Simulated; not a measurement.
# Ir2S2Sb2, PBEsol with spin-orbit coupling: a self-consistent calculation at fixed positions

Program: an electronic-structure code (development build), plane waves with its own PAW datasets. The cell is a known structure type with other elements put in, then strained and with its atoms displaced. It was generated, and needn't be a real material.

## Input

Lengths are in Å, energies in eV and positions fractional. Keys for the starting density, mixing and convergence are left out.

```yaml
crystal:
  lattice:
    - [4.058057, -0.017246, -0.02779]
    - [-0.017246, 3.981016, 0.048083]
    - [-0.057812, 0.100026, 7.728776]
  atoms:
    - { symbol: Ir, position: [0.021997, 0.933311, 0.005903], spin: 1, spin_axis: [-0.00748, 0.01294, 0.99989] }
    - { symbol: Ir, position: [0.471609, 0.51372, 0.98925], spin: 1, spin_axis: [-0.00748, 0.01294, 0.99989] }
    - { symbol: S, position: [0.521351, 0.024151, 0.620545] }
    - { symbol: S, position: [0.050726, 0.500855, 0.364962] }
    - { symbol: Sb, position: [0.47044, 0.991101, 0.277833] }
    - { symbol: Sb, position: [0.015014, 0.518442, 0.707017] }
kpoints:
  mp_grid: { grid: [5, 5, 3], shift: [0.5, 0.5, 0.5] }
magnetization:
  noncollinear: true
  spin_orbit: true
scf:
  occupations: { method: fermi_dirac }
hamiltonian:
  pseudopotentials: { kind: paw_fr }
  xc: pbesol
basis:
  ecutwfc: 420
```

## Result

- Free energy: -38248.2845 eV per cell, -6374.7141 eV per atom (its zero depends on the PAW datasets)
- Energy extrapolated to zero smearing: -38248.1952 eV per cell
- Valence electrons: 76
- k-points at the start of the run: 75
- Spin: spinor wavefunctions, with every site's spin moment under 0.01 μB

Electrons near each atom are the smooth valence density's integral over a sphere (radii in Å: Ir 1.40, S 1.32, Sb 1.40). The spheres may overlap, only waves up to 11 Å⁻¹ are summed, and the values aren't ionic charges.

| Atom | Electrons |
|---|---|
| Ir 1 | 15.79 |
| Ir 2 | 15.77 |
| S 3 | 5.17 |
| S 4 | 5.21 |
| Sb 5 | 12.97 |
| Sb 6 | 12.91 |

Long-wave Fourier components of the smooth valence density, as its integral over the cell times exp(-iG·r), in electrons:

| h k l | d, Å | Re | Im |
|---|---|---|---|
| 0 0 1 | 7.726 | 17.8 | -0.14 |
| 1 0 0 | 4.058 | 0.04 | -7.66 |
| 0 1 0 | 3.980 | -1.01 | 7.41 |
| 0 0 2 | 3.863 | 4.96 | -1.09 |
| 1 0 -1 | 3.614 | 1.39 | -16.2 |
| 0 1 1 | 3.575 | -0.32 | -10.1 |
| 1 0 1 | 3.572 | -2.43 | 10.7 |
| 0 1 -1 | 3.503 | -0.10 | 21.2 |
| 1 -1 0 | 2.853 | -4.34 | -3.10 |
| 1 1 0 | 2.830 | -2.55 | 4.59 |
| 1 0 -2 | 2.818 | -1.00 | 3.76 |
| 0 1 2 | 2.807 | -0.90 | 4.00 |
| 1 0 2 | 2.778 | 1.55 | -5.26 |
| 0 1 -2 | 2.738 | -1.15 | 2.41 |

This state isn't known to be the ground state.
